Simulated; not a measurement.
# Br4Zn8N4, PBEsol: a self-consistent calculation at fixed positions

Program: an electronic-structure code (development build), plane waves with its own PAW datasets. The cell matches entry 4003882 of the Crystallography Open Database, at 0.997 times its volume per atom.

## Input

Lengths are in Å, energies in eV and positions fractional. Keys for the starting density, mixing and convergence are left out.

```yaml
crystal:
  lattice:
    - [6.21637611, 0.0, 0.0]
    - [0.0, 7.64308538, 0.0]
    - [0.0, 0.0, 6.08849181]
  atoms:
    - { symbol: Br, position: [0.41911, 0.37961, 0.37573] }
    - { symbol: Br, position: [0.58089, 0.62039, 0.87573] }
    - { symbol: Br, position: [0.08089, 0.87961, 0.87573] }
    - { symbol: Br, position: [0.91911, 0.12039, 0.37573] }
    - { symbol: Zn, position: [0.63142, 0.68223, 0.344] }
    - { symbol: Zn, position: [0.36858, 0.31777, 0.844] }
    - { symbol: Zn, position: [0.86858, 0.18223, 0.844] }
    - { symbol: Zn, position: [0.13142, 0.81777, 0.344] }
    - { symbol: Zn, position: [0.482, 0.96882, 0.6555] }
    - { symbol: Zn, position: [0.518, 0.03118, 0.1555] }
    - { symbol: Zn, position: [0.018, 0.46882, 0.1555] }
    - { symbol: Zn, position: [0.982, 0.53118, 0.6555] }
    - { symbol: "N", position: [0.432, 0.8735, 0.3745] }
    - { symbol: "N", position: [0.568, 0.1265, 0.8745] }
    - { symbol: "N", position: [0.068, 0.3735, 0.8745] }
    - { symbol: "N", position: [0.932, 0.6265, 0.3745] }
kpoints:
  mp_grid: { grid: [3, 3, 3], shift: [0.0, 0.5, 0.0] }
magnetization:
  spin_polarized: false
scf:
  occupations: { method: fermi_dirac }
  lower_state_search: "off"
hamiltonian:
  pseudopotentials: { kind: paw }
  xc: pbesol
basis:
  ecutwfc: 420
```

## Result

- Free energy: -38713.3448 eV per cell, -2419.5840 eV per atom (its zero depends on the PAW datasets)
- Energy extrapolated to zero smearing: -38713.3448 eV per cell
- Valence electrons: 144
- k-points at the start of the run: 8
- Spin: not polarised

Electrons near each atom are the smooth valence density's integral over a sphere (radii in Å: Br 1.40, Zn 1.40, N 1.02). The spheres may overlap, only waves up to 11 Å⁻¹ are summed, and the values aren't ionic charges.

| Atom | Electrons |
|---|---|
| Br 1 | 6.06 |
| Br 2 | 6.06 |
| Br 3 | 6.06 |
| Br 4 | 6.06 |
| Zn 5 | 11.59 |
| Zn 6 | 11.59 |
| Zn 7 | 11.59 |
| Zn 8 | 11.59 |
| Zn 9 | 11.71 |
| Zn 10 | 11.71 |
| Zn 11 | 11.71 |
| Zn 12 | 11.71 |
| N 13 | 4.95 |
| N 14 | 4.95 |
| N 15 | 4.95 |
| N 16 | 4.95 |

Long-wave Fourier components of the smooth valence density, as its integral over the cell times exp(-iG·r), in electrons:

| h k l | d, Å | Re | Im |
|---|---|---|---|
| 1 1 0 | 4.823 | -26.7 | 0.00 |
| 1 -1 0 | 4.823 | -26.7 | 0.00 |
| 0 1 1 | 4.762 | 23.4 | -24.1 |
| 0 1 -1 | 4.762 | -23.4 | -24.1 |
| 0 2 0 | 3.821 | 10.6 | 0.00 |
| 1 1 1 | 3.780 | -5.31 | 7.85 |
| 1 1 -1 | 3.780 | 5.31 | 7.85 |
| 1 -1 1 | 3.780 | -5.31 | 7.85 |
| 1 -1 -1 | 3.780 | 5.31 | 7.85 |
| 1 2 0 | 3.256 | 33.4 | 0.00 |
| 1 -2 0 | 3.256 | -33.4 | 0.00 |
| 2 0 0 | 3.108 | 46.3 | 0.00 |
| 0 0 2 | 3.044 | -25.4 | 25.9 |
| 2 1 0 | 2.879 | 27.1 | 0.00 |

This state isn't known to be the ground state.
